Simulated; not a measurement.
# Cs3Cl9Mn3, a composed functional: a self-consistent calculation at fixed positions

Program: an electronic-structure code (development build), plane waves with its own PAW datasets. The cell is strained, with displaced atoms. It was generated, and needn't be a real material.

## Input

Lengths are in Å, energies in eV and positions fractional. Keys for the starting density, mixing and convergence are left out.

```yaml
crystal:
  lattice:
    - [3.81648, 6.323855, -0.153239]
    - [-3.556485, 6.173747, -0.104179]
    - [-0.147944, -4.351503, 9.203475]
  atoms:
    - { symbol: Cs, position: [0.215958, 0.23811, 0.63365] }
    - { symbol: Cs, position: [0.8102, 0.755808, 0.356263] }
    - { symbol: Cl, position: [0.733088, 0.228476, 0.672568] }
    - { symbol: Cl, position: [0.690571, 0.700135, 0.68908] }
    - { symbol: Cl, position: [0.222615, 0.730578, 0.662063] }
    - { symbol: Cl, position: [0.328237, 0.743213, 0.33178] }
    - { symbol: Cl, position: [0.767793, 0.265983, 0.354369] }
    - { symbol: Cl, position: [0.290514, 0.285622, 0.345441] }
    - { symbol: Cs, position: [0.006331, 0.007618, 0.025024] }
    - { symbol: Mn, position: [0.394022, 0.387483, 0.139488] }
    - { symbol: Mn, position: [0.608847, 0.610058, 0.828115] }
    - { symbol: Mn, position: [0.489285, 0.509122, 0.496801] }
    - { symbol: Cl, position: [0.472977, 0.512039, 0.988076] }
    - { symbol: Cl, position: [0.971542, 0.525249, 0.003764] }
    - { symbol: Cl, position: [0.501377, 0.008887, 0.012901] }
kpoints:
  mp_grid: { grid: [3, 3, 2], shift: [0.0, 0.0, 0.5] }
magnetization:
  spin_polarized: false
scf:
  occupations: { method: fermi_dirac }
  lower_state_search: "off"
hamiltonian:
  pseudopotentials: { kind: paw }
  xc:
    exchange: { pbe: { weight: 1.0, kappa: 0.537, mu: 0.2283 } }
    correlation: lyp
basis:
  ecutwfc: 420
```

## Result

- Free energy: -38417.4774 eV per cell, -2561.1652 eV per atom (its zero depends on the PAW datasets)
- Energy extrapolated to zero smearing: -38417.1386 eV per cell
- Valence electrons: 135
- k-points at the start of the run: 9
- Spin: not polarised

Electrons near each atom are the smooth valence density's integral over a sphere (radii in Å: Cs 1.40, Cl 1.28, Mn 1.40). The spheres may overlap, only waves up to 11 Å⁻¹ are summed, and the values aren't ionic charges.

| Atom | Electrons |
|---|---|
| Cs 1 | 6.67 |
| Cs 2 | 6.66 |
| Cl 3 | 6.17 |
| Cl 4 | 6.34 |
| Cl 5 | 6.18 |
| Cl 6 | 6.22 |
| Cl 7 | 6.18 |
| Cl 8 | 6.20 |
| Cs 9 | 6.65 |
| Mn 10 | 14.03 |
| Mn 11 | 14.33 |
| Mn 12 | 14.28 |
| Cl 13 | 6.20 |
| Cl 14 | 6.18 |
| Cl 15 | 6.20 |

Long-wave Fourier components of the smooth valence density, as its integral over the cell times exp(-iG·r), in electrons:

| h k l | d, Å | Re | Im |
|---|---|---|---|
| 0 0 1 | 9.111 | -0.95 | 0.73 |
| 1 0 0 | 6.244 | -35.4 | -0.71 |
| 1 1 -1 | 6.139 | -34.2 | 1.35 |
| 0 1 0 | 6.065 | -36.4 | 1.17 |
| 1 0 -1 | 5.914 | 16.4 | 1.73 |
| 0 1 -1 | 5.694 | 17.4 | 2.67 |
| 1 1 0 | 5.592 | 19.4 | -0.53 |
| 1 1 -2 | 4.704 | -11.3 | 6.93 |
| 1 0 1 | 4.622 | -11.9 | -0.73 |
| 0 1 1 | 4.583 | -9.98 | -2.01 |
| 0 0 2 | 4.556 | 7.12 | -1.67 |
| 1 0 -2 | 4.240 | 13.4 | -4.00 |
| 0 1 -2 | 4.131 | 11.2 | -1.65 |
| 1 1 1 | 4.032 | 11.8 | 2.95 |

This state isn't known to be the ground state.
